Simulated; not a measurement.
# SrGeO3, a composed functional: a self-consistent calculation at fixed positions

Program: an electronic-structure code (development build), plane waves with its own PAW datasets. The cell is strained, with displaced atoms. It was generated, and needn't be a real material.

## Input

Lengths are in Å, energies in eV and positions fractional. Keys for the starting density, mixing and convergence are left out.

```yaml
crystal:
  lattice:
    - [3.852051, -0.034618, 0.028885]
    - [-0.034618, 3.75702, 0.001076]
    - [0.028885, 0.001076, 3.789598]
  atoms:
    - { symbol: Sr, position: [0.953533, 0.031062, 0.033402] }
    - { symbol: Ge, position: [0.500774, 0.515513, 0.493296] }
    - { symbol: O, position: [0.988368, 0.491821, 0.478839] }
    - { symbol: O, position: [0.441292, 0.008644, 0.482583] }
    - { symbol: O, position: [0.475404, 0.518251, 0.012594] }
kpoints:
  mp_grid: { grid: [3, 3, 3], shift: [0, 0, 0] }
magnetization:
  spin_polarized: false
scf:
  occupations: { method: fermi_dirac }
hamiltonian:
  pseudopotentials: { kind: paw }
  xc:
    exchange: pbe
    correlation: pbe
    exx: { coeff: 0.358, omega: 0.22 }
basis:
  ecutwfc: 420
```

## Result

The hybrid ran on the mesh above. Its free energy and density were then corrected to a 5×5×5 mesh, by adding the change that a PBE run showed between the two meshes.

- Free energy: -9549.0031 eV per cell, -1909.8006 eV per atom (its zero depends on the PAW datasets)
- Valence electrons: 42
- k-points at the start of the run: 14
- Spin: not polarised

Electrons near each atom are the smooth valence density's integral over a sphere (radii in Å: Sr 1.40, Ge 1.40, O 0.95). The spheres may overlap, only waves up to 11 Å⁻¹ are summed, and the values aren't ionic charges.

| Atom | Electrons |
|---|---|
| Sr 1 | 8.12 |
| Ge 2 | 14.35 |
| O 3 | 5.83 |
| O 4 | 5.84 |
| O 5 | 5.85 |

Long-wave Fourier components of the smooth valence density, as the integral over the cell of the density times exp(-iG·r), in electrons:

| h k l | d, Å | Re | Im |
|---|---|---|---|
| 1 0 0 | 3.851 | -9.61 | -0.48 |
| 0 0 1 | 3.789 | -9.78 | -3.35 |
| 0 1 0 | 3.757 | -9.75 | -0.08 |
| 1 0 1 | 2.722 | 8.35 | 1.42 |
| 1 -1 0 | 2.714 | 8.42 | 2.00 |
| 1 0 -1 | 2.681 | 8.10 | 1.84 |
| 0 1 1 | 2.669 | 8.29 | -0.71 |
| 0 1 -1 | 2.667 | 8.55 | -0.69 |
| 1 1 0 | 2.665 | 8.77 | -2.22 |
| 1 -1 1 | 2.217 | 4.93 | 2.74 |
| 1 -1 -1 | 2.196 | 4.37 | 3.32 |
| 1 1 1 | 2.191 | 4.96 | 2.35 |
| 1 1 -1 | 2.169 | 5.10 | 3.06 |
| 2 0 0 | 1.926 | 16.6 | 4.30 |

This state isn't known to be the ground state.
